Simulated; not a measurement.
# Ba2S2Cd2Tl2Au2, LDA: a self-consistent calculation at fixed positions

Program: an electronic-structure code (development build), plane waves with its own PAW datasets. The cell is a stack of two films. It was generated, and needn't be a real material.

## Input

Lengths are in Å, energies in eV and positions fractional. Keys for the starting density, mixing and convergence are left out.

```yaml
crystal:
  lattice:
    - [4.498435, -0.036438, -0.029777]
    - [2.280774, -3.891779, -0.071324]
    - [-0.10279, 0.224948, 15.766201]
  atoms:
    - { symbol: Ba, position: [0.621872, 0.139631, 0.179039] }
    - { symbol: Ba, position: [0.916923, 0.549006, 0.423397] }
    - { symbol: S, position: [0.966058, 0.482361, 0.05231] }
    - { symbol: S, position: [0.388313, 0.776808, 0.291215] }
    - { symbol: Cd, position: [0.192823, 0.485377, 0.699648] }
    - { symbol: Cd, position: [0.529733, 0.869933, 0.88902] }
    - { symbol: Tl, position: [0.576516, 0.863082, 0.575004] }
    - { symbol: Tl, position: [0.896543, 0.137616, 0.815335] }
    - { symbol: Au, position: [0.915444, 0.184058, 0.630668] }
    - { symbol: Au, position: [0.211133, 0.476628, 0.874851] }
kpoints:
  mp_grid: { grid: [5, 5, 2], shift: [0.5, 0.0, 0.5] }
magnetization:
  spin_polarized: false
scf:
  occupations: { method: fermi_dirac, width: 0.0445 }
  lower_state_search: "off"
hamiltonian:
  pseudopotentials: { kind: paw }
  xc: lda
basis:
  ecutwfc: 420
```

## Result

- Free energy: -77560.9206 eV per cell, -7756.0921 eV per atom (its zero depends on the PAW datasets)
- Energy extrapolated to zero smearing: -77560.9051 eV per cell
- Valence electrons: 136
- k-points at the start of the run: 25
- Spin: not polarised

Electrons near each atom are the smooth valence density's integral over a sphere (radii in Å: Ba 1.40, S 1.32, Cd 1.40, Tl 1.40, Au 1.40). The spheres may overlap, only waves up to 11 Å⁻¹ are summed, and the values aren't ionic charges.

| Atom | Electrons |
|---|---|
| Ba 1 | 7.35 |
| Ba 2 | 7.42 |
| S 3 | 5.09 |
| S 4 | 5.28 |
| Cd 5 | 18.89 |
| Cd 6 | 19.05 |
| Tl 7 | 11.53 |
| Tl 8 | 11.53 |
| Au 9 | 18.02 |
| Au 10 | 18.13 |

Long-wave Fourier components of the smooth valence density, as its integral over the cell times exp(-iG·r), in electrons:

| h k l | d, Å | Re | Im |
|---|---|---|---|
| 0 0 1 | 15.760 | 2.96 | 54.9 |
| 0 0 2 | 7.880 | -15.0 | 6.03 |
| 0 0 3 | 5.253 | -6.09 | 27.4 |
| 0 0 4 | 3.940 | -41.3 | 7.43 |
| 1 1 0 | 3.917 | -19.1 | 3.92 |
| 0 1 0 | 3.872 | -6.44 | -4.05 |
| 1 0 0 | 3.863 | 6.43 | -4.60 |
| 1 1 -1 | 3.824 | -0.79 | 12.9 |
| 0 1 -1 | 3.785 | -10.3 | 9.47 |
| 1 1 1 | 3.778 | -14.6 | 3.70 |
| 1 0 1 | 3.755 | 1.06 | 3.76 |
| 1 0 -1 | 3.749 | -22.4 | -20.5 |
| 0 1 1 | 3.735 | 7.05 | -2.27 |
| 1 1 -2 | 3.544 | -14.5 | -1.05 |

This state isn't known to be the ground state.
